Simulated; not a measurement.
# RhRuPrGe2, a composed functional: a self-consistent calculation at fixed positions

Program: an electronic-structure code (development build), plane waves with its own PAW datasets. The cell is a crystal's, with a point defect. It was generated, and needn't be a real material.

## Input

Lengths are in Å, energies in eV and positions fractional. Keys for the starting density, mixing and convergence are left out.

```yaml
crystal:
  lattice:
    - [-0.037973, 4.137701, -0.063069]
    - [4.085552, -0.037973, -0.038203]
    - [2.068696, 2.123999, -4.900384]
  atoms:
    - { symbol: Rh, position: [0.777719, 0.267251, 0.480049] }
    - { symbol: Ru, position: [0.230938, 0.796139, 0.482942] }
    - { symbol: Pr, position: [0.970205, 0.946047, 0.014153] }
    - { symbol: Ge, position: [0.378252, 0.358382, 0.219168] }
    - { symbol: Ge, position: [0.610474, 0.636787, 0.770155] }
kpoints:
  mp_grid: { grid: [5, 5, 4], shift: [0.5, 0.5, 0.5] }
magnetization:
  spin_polarized: false
scf:
  occupations: { method: methfessel_paxton, width: 0.0164 }
  lower_state_search: "off"
hamiltonian:
  pseudopotentials: { kind: paw }
  xc: { exchange: { pbe: 0.64, b88: 0.36 }, correlation: pbe }
basis:
  ecutwfc: 420
```

## Result

- Free energy: -27836.0137 eV per cell, -5567.2027 eV per atom (its zero depends on the PAW datasets)
- Energy extrapolated to zero smearing: -27836.0137 eV per cell
- Valence electrons: 74
- k-points at the start of the run: 50
- Spin: not polarised

Electrons near each atom are the smooth valence density's integral over a sphere (radii in Å: Rh 1.40, Ru 1.40, Pr 1.40, Ge 1.40). The spheres may overlap, only waves up to 11 Å⁻¹ are summed, and the values aren't ionic charges.

| Atom | Electrons |
|---|---|
| Rh 1 | 16.61 |
| Ru 2 | 15.53 |
| Pr 3 | 10.56 |
| Ge 4 | 14.00 |
| Ge 5 | 13.64 |

Long-wave Fourier components of the smooth valence density, as its integral over the cell times exp(-iG·r), in electrons:

| h k l | d, Å | Re | Im |
|---|---|---|---|
| 0 0 1 | 4.847 | -14.1 | -3.87 |
| 1 0 1 | 3.847 | -12.8 | -1.74 |
| 0 1 1 | 3.790 | -13.9 | 2.19 |
| 1 0 0 | 3.763 | -5.35 | 1.74 |
| 0 1 0 | 3.739 | -5.01 | 0.82 |
| 1 -1 0 | 2.934 | 5.02 | -3.57 |
| 1 1 1 | 2.879 | 3.66 | 6.03 |
| 1 0 2 | 2.585 | 15.1 | 2.39 |
| 0 1 2 | 2.558 | 12.5 | 0.28 |
| 1 -1 1 | 2.519 | 20.3 | 3.57 |
| 1 1 2 | 2.514 | 26.8 | 2.16 |
| 0 1 -1 | 2.511 | 14.0 | 2.94 |
| 1 0 -1 | 2.509 | 10.5 | 0.54 |
| 1 -1 -1 | 2.501 | 25.6 | 0.36 |

This state isn't known to be the ground state.
